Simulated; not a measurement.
# Cd4Ca4Sn4, PBE: a self-consistent calculation at fixed positions

Program: an electronic-structure code (development build), plane waves with its own PAW datasets. The cell is a slab in vacuum. It was generated, and needn't be a real material.

## Input

Lengths are in Å, energies in eV and positions fractional. Keys for the starting density, mixing and convergence are left out.

```yaml
crystal:
  lattice:
    - [9.408724, 0.0, 0.0]
    - [0.130197, 9.631943, 0.0]
    - [0.0, 0.0, 12.341009]
  atoms:
    - { symbol: Cd, position: [0.038022, 0.700083, 0.127236] }
    - { symbol: Cd, position: [0.593233, 0.98707, 0.197242] }
    - { symbol: Cd, position: [0.465101, 0.338569, 0.258483] }
    - { symbol: Cd, position: [0.960856, 0.359848, 0.026459] }
    - { symbol: Ca, position: [0.734987, 0.611887, 0.126682] }
    - { symbol: Ca, position: [0.184003, 0.098412, 0.139889] }
    - { symbol: Ca, position: [0.840004, 0.236996, 0.316331] }
    - { symbol: Ca, position: [0.354106, 0.689365, 0.336181] }
    - { symbol: Sn, position: [0.118326, 0.430397, 0.240727] }
    - { symbol: Sn, position: [0.650134, 0.269389, 0.067006] }
    - { symbol: Sn, position: [0.39558, 0.819379, 0.05845] }
    - { symbol: Sn, position: [0.883631, 0.87774, 0.201398] }
kpoints:
  mp_grid: { grid: [2, 2, 1], shift: [0.5, 0.0, 0.0] }
magnetization:
  spin_polarized: false
scf:
  occupations: { method: fermi_dirac }
  lower_state_search: "off"
hamiltonian:
  pseudopotentials: { kind: paw }
  xc: pbe
basis:
  ecutwfc: 420
```

## Result

- Free energy: -64377.5568 eV per cell, -5364.7964 eV per atom (its zero depends on the PAW datasets)
- Energy extrapolated to zero smearing: -64377.3654 eV per cell
- Valence electrons: 176
- k-points at the start of the run: 2
- Spin: not polarised

Electrons near each atom are the smooth valence density's integral over a sphere (radii in Å: Cd 1.40, Ca 1.40, Sn 1.40). The spheres may overlap, only waves up to 11 Å⁻¹ are summed, and the values aren't ionic charges.

| Atom | Electrons |
|---|---|
| Cd 1 | 18.83 |
| Cd 2 | 18.63 |
| Cd 3 | 18.60 |
| Cd 4 | 18.63 |
| Ca 5 | 8.34 |
| Ca 6 | 8.26 |
| Ca 7 | 8.27 |
| Ca 8 | 8.24 |
| Sn 9 | 12.12 |
| Sn 10 | 12.08 |
| Sn 11 | 12.06 |
| Sn 12 | 12.33 |

Long-wave Fourier components of the smooth valence density, as its integral over the cell times exp(-iG·r), in electrons:

| h k l | d, Å | Re | Im |
|---|---|---|---|
| 0 0 1 | 12.341 | 72.1 | -123 |
| 0 1 0 | 9.632 | -9.81 | -8.78 |
| 1 0 0 | 9.408 | 6.03 | 10.2 |
| 0 1 1 | 7.593 | -5.00 | 2.54 |
| 0 1 -1 | 7.593 | 0.69 | 0.01 |
| 1 0 1 | 7.482 | 21.0 | 14.0 |
| 1 0 -1 | 7.482 | 10.8 | 7.47 |
| 1 1 0 | 6.776 | -7.70 | 16.7 |
| 1 -1 0 | 6.685 | -35.8 | 3.88 |
| 0 0 2 | 6.170 | -32.2 | -61.6 |
| 1 1 1 | 5.940 | 18.9 | -2.76 |
| 1 1 -1 | 5.940 | -45.1 | -18.4 |
| 1 -1 1 | 5.878 | -26.3 | 0.69 |
| 1 -1 -1 | 5.878 | -28.5 | -19.8 |

This state isn't known to be the ground state.
